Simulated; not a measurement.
# NiSnF6, PBE: a self-consistent calculation at fixed positions

Program: an electronic-structure code (development build), plane waves with its own PAW datasets. The cell is a slab in vacuum. It was generated, and needn't be a real material.

## Input

Lengths are in Å, energies in eV and positions fractional. Keys for the starting density, mixing and convergence are left out.

```yaml
crystal:
  lattice:
    - [7.484171, 0.0, 0.0]
    - [-0.047789, -5.099679, 0.0]
    - [0.0, 0.0, 14.882133]
  atoms:
    - { symbol: Ni, position: [0.391312, 0.135568, 0.031571] }
    - { symbol: Sn, position: [0.920314, 0.072649, 0.027394] }
    - { symbol: F, position: [0.813568, 0.934135, 0.154362] }
    - { symbol: F, position: [0.04124, 0.367575, 0.08437] }
    - { symbol: F, position: [0.12981, 0.849277, 0.017843] }
    - { symbol: F, position: [0.529177, 0.668427, 0.078298] }
    - { symbol: F, position: [0.315807, 0.25613, 0.163629] }
    - { symbol: F, position: [0.738179, 0.301501, 0.003089] }
kpoints:
  mp_grid: { grid: [3, 4, 1], shift: [0.5, 0.0, 0.0] }
magnetization:
  spin_polarized: false
scf:
  occupations: { method: fermi_dirac }
  lower_state_search: "off"
hamiltonian:
  pseudopotentials: { kind: paw }
  xc: pbe
basis:
  ecutwfc: 420
```

## Result

- Free energy: -16704.9294 eV per cell, -2088.1162 eV per atom (its zero depends on the PAW datasets)
- Energy extrapolated to zero smearing: -16704.7013 eV per cell
- Valence electrons: 74
- k-points at the start of the run: 7
- Spin: not polarised

Electrons near each atom are the smooth valence density's integral over a sphere (radii in Å: Ni 1.38, Sn 1.40, F 0.96). The spheres may overlap, only waves up to 11 Å⁻¹ are summed, and the values aren't ionic charges.

| Atom | Electrons |
|---|---|
| Ni 1 | 16.59 |
| Sn 2 | 12.65 |
| F 3 | 6.55 |
| F 4 | 6.66 |
| F 5 | 6.64 |
| F 6 | 6.45 |
| F 7 | 6.46 |
| F 8 | 6.71 |

Long-wave Fourier components of the smooth valence density, as the integral over the cell of the density times exp(-iG·r), in electrons:

| h k l | d, Å | Re | Im |
|---|---|---|---|
| 0 0 1 | 14.882 | 63.9 | -25.6 |
| 1 0 0 | 7.484 | 1.50 | -3.38 |
| 0 0 2 | 7.441 | 41.6 | -36.6 |
| 1 0 1 | 6.686 | -0.43 | -2.65 |
| 1 0 -1 | 6.686 | 3.45 | -3.13 |
| 1 0 2 | 5.277 | -1.67 | -1.68 |
| 1 0 -2 | 5.277 | 4.39 | -2.35 |
| 0 1 0 | 5.100 | 19.8 | -20.4 |
| 0 0 3 | 4.961 | 22.6 | -31.5 |
| 0 1 1 | 4.824 | 11.9 | -23.0 |
| 0 1 -1 | 4.824 | 23.4 | -12.9 |
| 1 -1 0 | 4.233 | 9.63 | -3.16 |
| 0 1 2 | 4.207 | 5.74 | -19.4 |
| 0 1 -2 | 4.207 | 21.0 | -6.28 |

This state isn't known to be the ground state. Spin polarisation was switched off, and a magnetic state may lie much lower.
